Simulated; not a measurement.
# ReO6YSr2, a composed functional: a self-consistent calculation at fixed positions

Program: an electronic-structure code (development build), plane waves with its own PAW datasets. The cell is strained, with displaced atoms. It was generated, and needn't be a real material.

## Input

Lengths are in Å, energies in eV and positions fractional. Keys for the starting density, mixing and convergence are left out.

```yaml
crystal:
  lattice:
    - [0.01551, 4.069241, 4.063631]
    - [4.085541, 0.005004, 4.074137]
    - [4.086232, 4.080439, 0.004313]
  atoms:
    - { symbol: Re, position: [0.009775, 0.990113, 0.016399] }
    - { symbol: O, position: [0.747827, 0.263977, 0.250781] }
    - { symbol: O, position: [0.25061, 0.749055, 0.242614] }
    - { symbol: O, position: [0.265244, 0.747515, 0.745329] }
    - { symbol: O, position: [0.761943, 0.234343, 0.747402] }
    - { symbol: O, position: [0.254363, 0.244597, 0.747317] }
    - { symbol: O, position: [0.76102, 0.772431, 0.227895] }
    - { symbol: "Y", position: [0.491739, 0.520492, 0.493182] }
    - { symbol: Sr, position: [0.239336, 0.236512, 0.258362] }
    - { symbol: Sr, position: [0.736465, 0.778952, 0.743635] }
kpoints:
  mp_grid: { grid: [4, 4, 4], shift: [0.5, 0.0, 0.5] }
magnetization:
  spin_polarized: false
scf:
  occupations: { method: fermi_dirac }
  lower_state_search: "off"
hamiltonian:
  pseudopotentials: { kind: paw }
  xc: { exchange: { rpbe: 0.4, b88: 0.6 }, correlation: lda }
basis:
  ecutwfc: 420
```

## Result

- Free energy: -25552.1728 eV per cell, -2555.2173 eV per atom (its zero depends on the PAW datasets)
- Energy extrapolated to zero smearing: -25552.0830 eV per cell
- Valence electrons: 82
- k-points at the start of the run: 32
- Spin: not polarised

Electrons near each atom are the smooth valence density's integral over a sphere (radii in Å: Re 1.40, O 0.95, Y 1.40, Sr 1.40). The spheres may overlap, only waves up to 11 Å⁻¹ are summed, and the values aren't ionic charges.

| Atom | Electrons |
|---|---|
| Re 1 | 14.12 |
| O 2 | 5.77 |
| O 3 | 5.86 |
| O 4 | 5.80 |
| O 5 | 5.74 |
| O 6 | 5.77 |
| O 7 | 5.82 |
| Y 8 | 9.96 |
| Sr 9 | 8.00 |
| Sr 10 | 8.01 |

Long-wave Fourier components of the smooth valence density, as its integral over the cell times exp(-iG·r), in electrons:

| h k l | d, Å | Re | Im |
|---|---|---|---|
| 1 1 1 | 4.712 | 2.68 | -0.86 |
| 0 0 1 | 4.705 | 3.35 | -1.31 |
| 0 1 0 | 4.704 | 6.17 | 1.49 |
| 1 0 0 | 4.688 | 3.27 | -1.05 |
| 0 1 1 | 4.078 | 15.5 | 1.04 |
| 1 0 1 | 4.072 | 15.5 | -1.81 |
| 1 1 0 | 4.067 | 15.8 | -0.51 |
| 1 1 2 | 2.887 | 12.7 | -1.14 |
| 1 2 1 | 2.885 | 12.7 | 1.05 |
| 0 1 -1 | 2.880 | 12.7 | 0.56 |
| 1 -1 0 | 2.876 | 12.6 | 1.98 |
| 2 1 1 | 2.875 | 12.6 | -0.66 |
| 1 0 -1 | 2.874 | 12.8 | 2.07 |
| 1 2 2 | 2.463 | 4.35 | -0.57 |

This state isn't known to be the ground state.
